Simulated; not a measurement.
# SiK, r2SCAN: a self-consistent calculation at fixed positions

Program: an electronic-structure code (development build), plane waves with its own PAW datasets. The cell is a known structure type with other elements put in, then strained and with its atoms displaced. It was generated, and needn't be a real material.

## Input

Lengths are in Å, energies in eV and positions fractional. Keys for the starting density, mixing and convergence are left out.

```yaml
crystal:
  lattice:
    - [0.046954, 3.022608, 2.977476]
    - [2.913585, 0.034349, 2.990081]
    - [2.978576, 3.100204, -0.030642]
  atoms:
    - { symbol: Si, position: [0.066295, 0.996449, 0.026727] }
    - { symbol: K, position: [0.523554, 0.404095, 0.562617] }
kpoints:
  mp_grid: { grid: [5, 5, 5], shift: [0.5, 0.5, 0.0] }
magnetization:
  spin_polarized: false
scf:
  occupations: { method: fermi_dirac }
  lower_state_search: "off"
hamiltonian:
  pseudopotentials: { kind: paw }
  xc: r2scan
basis:
  ecutwfc: 500
```

## Result

- Free energy: -2178.1530 eV per cell, -1089.0765 eV per atom (its zero depends on the PAW datasets)
- Energy extrapolated to zero smearing: -2178.1188 eV per cell
- Valence electrons: 13
- k-points at the start of the run: 63
- Spin: not polarised

Electrons near each atom are the smooth valence density's integral over a sphere (radii in Å: Si 1.40, K 1.40). The spheres may overlap, only waves up to 11 Å⁻¹ are summed, and the values aren't ionic charges.

| Atom | Electrons |
|---|---|
| Si 1 | 2.87 |
| K 2 | 8.03 |

Long-wave Fourier components of the smooth valence density, as the integral over the cell of the density times exp(-iG·r), in electrons:

| h k l | d, Å | Re | Im |
|---|---|---|---|
| 0 0 1 | 3.516 | -3.80 | 1.94 |
| 1 1 1 | 3.469 | -4.44 | -1.11 |
| 0 1 0 | 3.415 | -3.23 | -3.15 |
| 1 0 0 | 3.397 | -4.24 | 0.26 |
| 1 0 1 | 3.042 | 5.15 | -3.15 |
| 1 1 0 | 2.999 | 5.44 | 1.74 |
| 0 1 1 | 2.921 | 5.65 | 0.86 |
| 0 1 -1 | 2.151 | 1.98 | 2.87 |
| 1 1 2 | 2.148 | 3.26 | -1.17 |
| 2 1 1 | 2.121 | 3.36 | -0.39 |
| 1 0 -1 | 2.098 | 3.28 | 0.76 |
| 1 2 1 | 2.087 | 2.61 | 1.92 |
| 1 -1 0 | 2.069 | 2.38 | -2.18 |
| 1 0 2 | 1.853 | -1.57 | 2.10 |

This state isn't known to be the ground state.
